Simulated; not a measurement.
# Pd6Pb4As, a composed functional: a self-consistent calculation at fixed positions

Program: an electronic-structure code (development build), plane waves with its own PAW datasets. The cell is a crystal's, with a point defect. It was generated, and needn't be a real material.

## Input

Lengths are in Å, energies in eV and positions fractional. Keys for the starting density, mixing and convergence are left out.

```yaml
crystal:
  lattice:
    - [5.984758, 3.467191, 0.001719]
    - [5.988843, -3.474251, -0.00296]
    - [0.000608, -0.003961, -5.872724]
  atoms:
    - { symbol: Pd, position: [0.966202, 0.069531, 0.998563] }
    - { symbol: Pd, position: [0.070417, 0.952148, 0.527731] }
    - { symbol: Pb, position: [0.665705, 0.979394, 0.70223] }
    - { symbol: Pb, position: [0.372458, 0.024527, 0.142986] }
    - { symbol: Pb, position: [0.032761, 0.341979, 0.701682] }
    - { symbol: Pb, position: [0.946597, 0.688593, 0.221113] }
    - { symbol: As, position: [0.307622, 0.732405, 0.78694] }
    - { symbol: Pd, position: [0.428249, 0.322377, 0.974119] }
    - { symbol: Pd, position: [0.580768, 0.652797, 0.496569] }
    - { symbol: Pd, position: [0.668432, 0.590569, 0.96995] }
    - { symbol: Pd, position: [0.311195, 0.424849, 0.5061] }
kpoints:
  mp_grid: { grid: [3, 3, 3], shift: [0.0, 0.5, 0.0] }
magnetization:
  spin_polarized: false
scf:
  occupations: { method: fermi_dirac }
  lower_state_search: "off"
hamiltonian:
  pseudopotentials: { kind: paw }
  xc: { exchange: r2scan, correlation: pbe }
basis:
  ecutwfc: 500
```

## Result

- Free energy: -94452.6391 eV per cell, -8586.6036 eV per atom (its zero depends on the PAW datasets)
- Energy extrapolated to zero smearing: -94452.5572 eV per cell
- Valence electrons: 179
- k-points at the start of the run: 14
- Spin: not polarised

Electrons near each atom are the smooth valence density's integral over a sphere (radii in Å: Pd 1.40, Pb 1.40, As 1.40). The spheres may overlap, only waves up to 11 Å⁻¹ are summed, and the values aren't ionic charges.

| Atom | Electrons |
|---|---|
| Pd 1 | 17.24 |
| Pd 2 | 17.44 |
| Pb 3 | 12.03 |
| Pb 4 | 12.10 |
| Pb 5 | 12.11 |
| Pb 6 | 11.99 |
| As 7 | 14.50 |
| Pd 8 | 17.35 |
| Pd 9 | 17.28 |
| Pd 10 | 17.36 |
| Pd 11 | 17.30 |

Long-wave Fourier components of the smooth valence density, as its integral over the cell times exp(-iG·r), in electrons:

| h k l | d, Å | Re | Im |
|---|---|---|---|
| 0 1 0 | 6.008 | -3.37 | 12.0 |
| 1 0 0 | 6.002 | -8.47 | -12.9 |
| 1 1 0 | 5.987 | 11.5 | -6.41 |
| 0 0 1 | 5.873 | 5.23 | 23.3 |
| 0 1 1 | 4.202 | 9.55 | -17.2 |
| 1 0 -1 | 4.200 | -8.14 | 17.6 |
| 0 1 -1 | 4.197 | 2.93 | -12.9 |
| 1 0 1 | 4.195 | -2.74 | 8.73 |
| 1 1 1 | 4.193 | 4.15 | 9.36 |
| 1 1 -1 | 4.192 | -5.08 | -18.1 |
| 1 -1 0 | 3.471 | 41.2 | 4.44 |
| 1 2 0 | 3.462 | 41.3 | 9.90 |
| 2 1 0 | 3.458 | 35.4 | -14.0 |
| 0 2 0 | 3.004 | 13.7 | -6.15 |

This state isn't known to be the ground state.
